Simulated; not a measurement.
# BaSnAg2Se4, PBE: a self-consistent calculation at fixed positions

Program: an electronic-structure code (development build), plane waves with its own PAW datasets. The cell is strained, with displaced atoms. It was generated, and needn't be a real material.

## Input

Lengths are in Å, energies in eV and positions fractional. Keys for the starting density, mixing and convergence are left out.

```yaml
crystal:
  lattice:
    - [-3.757747, 3.961712, 4.277115]
    - [3.827795, -3.874078, 4.25807]
    - [3.646683, 3.7687, -4.19829]
  atoms:
    - { symbol: Ba, position: [0.986145, 0.989466, 0.967963] }
    - { symbol: Sn, position: [0.435415, 0.449199, 0.959871] }
    - { symbol: Ag, position: [0.659664, 0.197388, 0.472695] }
    - { symbol: Ag, position: [0.326956, 0.853909, 0.511576] }
    - { symbol: Se, position: [0.551075, 0.558984, 0.41434] }
    - { symbol: Se, position: [0.140493, 0.162786, 0.63508] }
    - { symbol: Se, position: [0.495653, 0.882473, 0.00817] }
    - { symbol: Se, position: [0.898129, 0.4897, 0.981301] }
kpoints:
  mp_grid: { grid: [3, 3, 4], shift: [0.0, 0.0, 0.5] }
magnetization:
  spin_polarized: false
scf:
  occupations: { method: fermi_dirac }
  lower_state_search: "off"
hamiltonian:
  pseudopotentials: { kind: paw }
  xc: pbe
basis:
  ecutwfc: 420
```

## Result

- Free energy: -49034.1311 eV per cell, -6129.2664 eV per atom (its zero depends on the PAW datasets)
- Energy extrapolated to zero smearing: -49034.1285 eV per cell
- Valence electrons: 126
- k-points at the start of the run: 18
- Spin: not polarised

Electrons near each atom are the smooth valence density's integral over a sphere (radii in Å: Ba 1.40, Sn 1.40, Ag 1.40, Se 1.40). The spheres may overlap, only waves up to 11 Å⁻¹ are summed, and the values aren't ionic charges.

| Atom | Electrons |
|---|---|
| Ba 1 | 7.31 |
| Sn 2 | 12.57 |
| Ag 3 | 17.95 |
| Ag 4 | 17.84 |
| Se 5 | 14.96 |
| Se 6 | 15.46 |
| Se 7 | 14.95 |
| Se 8 | 14.87 |

Long-wave Fourier components of the smooth valence density, as its integral over the cell times exp(-iG·r), in electrons:

| h k l | d, Å | Re | Im |
|---|---|---|---|
| 1 0 0 | 5.788 | -27.9 | -2.97 |
| 0 1 -1 | 5.669 | -26.0 | 2.91 |
| 0 1 0 | 5.668 | 1.95 | -3.97 |
| 1 0 -1 | 5.575 | 1.85 | -6.93 |
| 1 -1 0 | 5.450 | -8.92 | -1.38 |
| 0 0 1 | 5.296 | -8.51 | 6.76 |
| 1 1 -1 | 4.266 | -34.8 | 14.4 |
| 1 -1 1 | 3.863 | 3.37 | 13.4 |
| 1 -1 -1 | 3.736 | 3.90 | -0.43 |
| 1 1 0 | 3.365 | 12.6 | -29.4 |
| 2 0 -1 | 3.364 | 32.5 | 37.1 |
| 0 2 -1 | 3.355 | 33.2 | 30.4 |
| 1 1 -2 | 3.281 | 22.4 | -30.9 |
| 2 -1 0 | 3.229 | 12.2 | -22.8 |

This state isn't known to be the ground state.
